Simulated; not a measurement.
# O6Rb3Sm3, PBE: a self-consistent calculation at fixed positions

Program: an electronic-structure code (development build), plane waves with its own PAW datasets. The cell is a slab in vacuum. It was generated, and needn't be a real material.

## Input

Lengths are in Å, energies in eV and positions fractional. Keys for the starting density, mixing and convergence are left out.

```yaml
crystal:
  lattice:
    - [3.619514, 0.0, 0.0]
    - [-0.128622, 7.876004, 0.0]
    - [0.0, 0.0, 22.64324906]
  atoms:
    - { symbol: O, position: [0.727605, 0.571051, 0.37538783] }
    - { symbol: O, position: [0.211706, 0.333045, 0.48127773] }
    - { symbol: O, position: [0.711885, 0.135104, 0.59065499] }
    - { symbol: O, position: [0.780347, 0.191698, 0.40136028] }
    - { symbol: O, position: [0.254346, 0.946814, 0.49528002] }
    - { symbol: O, position: [0.716455, 0.733234, 0.62461218] }
    - { symbol: Rb, position: [0.26186, 0.880824, 0.38411316] }
    - { symbol: Rb, position: [0.697869, 0.655059, 0.49291786] }
    - { symbol: Rb, position: [0.295814, 0.422057, 0.61224442] }
    - { symbol: Sm, position: [0.237602, 0.39023, 0.37752217] }
    - { symbol: Sm, position: [0.742452, 0.16315, 0.49378321] }
    - { symbol: Sm, position: [0.208463, 0.921063, 0.60786486] }
kpoints:
  mp_grid: { grid: [5, 3, 1], shift: [0.5, 0.5, 0.0] }
magnetization:
  spin_polarized: false
scf:
  occupations: { method: fermi_dirac }
  lower_state_search: "off"
hamiltonian:
  pseudopotentials: { kind: paw }
  xc: pbe
efield:
  axis: 3
  dipole_correction: true
  amplitude: 0.003
basis:
  ecutwfc: 420
```

## Result

- Free energy: -37939.3908 eV per cell, -3161.6159 eV per atom (its zero depends on the PAW datasets)
- Energy extrapolated to zero smearing: -37938.2665 eV per cell
- Valence electrons: 111
- k-points at the start of the run: 8
- Spin: not polarised

Electrons near each atom are the smooth valence density's integral over a sphere (radii in Å: O 0.95, Rb 1.40, Sm 1.40). The spheres may overlap, only waves up to 11 Å⁻¹ are summed, and the values aren't ionic charges.

| Atom | Electrons |
|---|---|
| O 1 | 5.59 |
| O 2 | 5.65 |
| O 3 | 5.61 |
| O 4 | 5.64 |
| O 5 | 5.58 |
| O 6 | 5.55 |
| Rb 7 | 7.50 |
| Rb 8 | 7.51 |
| Rb 9 | 7.48 |
| Sm 10 | 13.78 |
| Sm 11 | 13.98 |
| Sm 12 | 13.68 |

Long-wave Fourier components of the smooth valence density, as the integral over the cell of the density times exp(-iG·r), in electrons:

| h k l | d, Å | Re | Im |
|---|---|---|---|
| 0 0 1 | 22.643 | -91.9 | -3.37 |
| 0 0 2 | 11.322 | 45.8 | 4.30 |
| 0 1 0 | 7.876 | 6.06 | -10.9 |
| 0 0 3 | 7.548 | 1.93 | -2.61 |
| 0 1 1 | 7.439 | -15.9 | 22.6 |
| 0 1 -1 | 7.439 | 1.21 | -0.41 |
| 0 1 2 | 6.465 | 22.2 | -27.8 |
| 0 1 -2 | 6.465 | -2.71 | 5.65 |
| 0 0 4 | 5.661 | -27.6 | 0.49 |
| 0 1 3 | 5.449 | -20.6 | 23.5 |
| 0 1 -3 | 5.449 | -0.30 | -3.36 |
| 0 1 4 | 4.597 | 11.1 | -11.5 |
| 0 1 -4 | 4.597 | 3.87 | -3.32 |
| 0 0 5 | 4.529 | 22.7 | -0.70 |

This state isn't known to be the ground state. Spin polarisation was switched off, and a magnetic state may lie much lower.
